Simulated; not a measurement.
# SnCo3C, r2SCAN: a self-consistent calculation at fixed positions

Program: an electronic-structure code (development build), plane waves with its own PAW datasets. The cell is a known structure type with other elements put in, at an estimated volume. It was generated, and needn't be a real material.

## Input

Lengths are in Å, energies in eV and positions fractional. Keys for the starting density, mixing and convergence are left out.

```yaml
crystal:
  lattice:
    - [3.90136004, 0.0, 0.0]
    - [0.0, 3.90136004, 0.0]
    - [0.0, 0.0, 3.90136004]
  atoms:
    - { symbol: Sn, position: [0.0, 0.0, 0.0] }
    - { symbol: Co, position: [0.0, 0.5, 0.5] }
    - { symbol: Co, position: [0.5, 0.0, 0.5] }
    - { symbol: Co, position: [0.5, 0.5, 0.0] }
    - { symbol: C, position: [0.5, 0.5, 0.5] }
kpoints:
  mp_grid: { grid: [5, 5, 5], shift: [0.0, 0.0, 0.0] }
magnetization:
  spin_polarized: false
scf:
  occupations: { method: fermi_dirac }
  lower_state_search: "off"
hamiltonian:
  pseudopotentials: { kind: paw }
  xc: r2scan
basis:
  ecutwfc: 500
```

## Result

- Free energy: -21683.7524 eV per cell, -4336.7505 eV per atom (its zero depends on the PAW datasets)
- Energy extrapolated to zero smearing: -21683.6614 eV per cell
- Valence electrons: 69
- k-points at the start of the run: 10
- Spin: not polarised

Electrons near each atom are the smooth valence density's integral over a sphere (radii in Å: Sn 1.40, Co 1.39, C 1.06). The spheres may overlap, only waves up to 11 Å⁻¹ are summed, and the values aren't ionic charges.

| Atom | Electrons |
|---|---|
| Sn 1 | 12.33 |
| Co 2 | 17.13 |
| Co 3 | 17.13 |
| Co 4 | 17.13 |
| C 5 | 4.03 |

Long-wave Fourier components of the smooth valence density, as its integral over the cell times exp(-iG·r), in electrons:

| h k l | d, Å | Re | Im |
|---|---|---|---|
| 0 0 1 | 3.901 | -7.13 | 0.00 |
| 0 1 0 | 3.901 | -7.13 | 0.00 |
| 1 0 0 | 3.901 | -7.13 | 0.00 |
| 0 1 1 | 2.759 | -2.48 | 0.00 |
| 0 1 -1 | 2.759 | -2.48 | 0.00 |
| 1 0 1 | 2.759 | -2.48 | 0.00 |
| 1 0 -1 | 2.759 | -2.48 | 0.00 |
| 1 1 0 | 2.759 | -2.48 | 0.00 |
| 1 -1 0 | 2.759 | -2.48 | 0.00 |
| 1 1 1 | 2.252 | 36.1 | 0.00 |
| 1 1 -1 | 2.252 | 36.1 | 0.00 |
| 1 -1 1 | 2.252 | 36.1 | 0.00 |
| 1 -1 -1 | 2.252 | 36.1 | 0.00 |
| 0 0 2 | 1.951 | 34.3 | 0.00 |

This state isn't known to be the ground state.
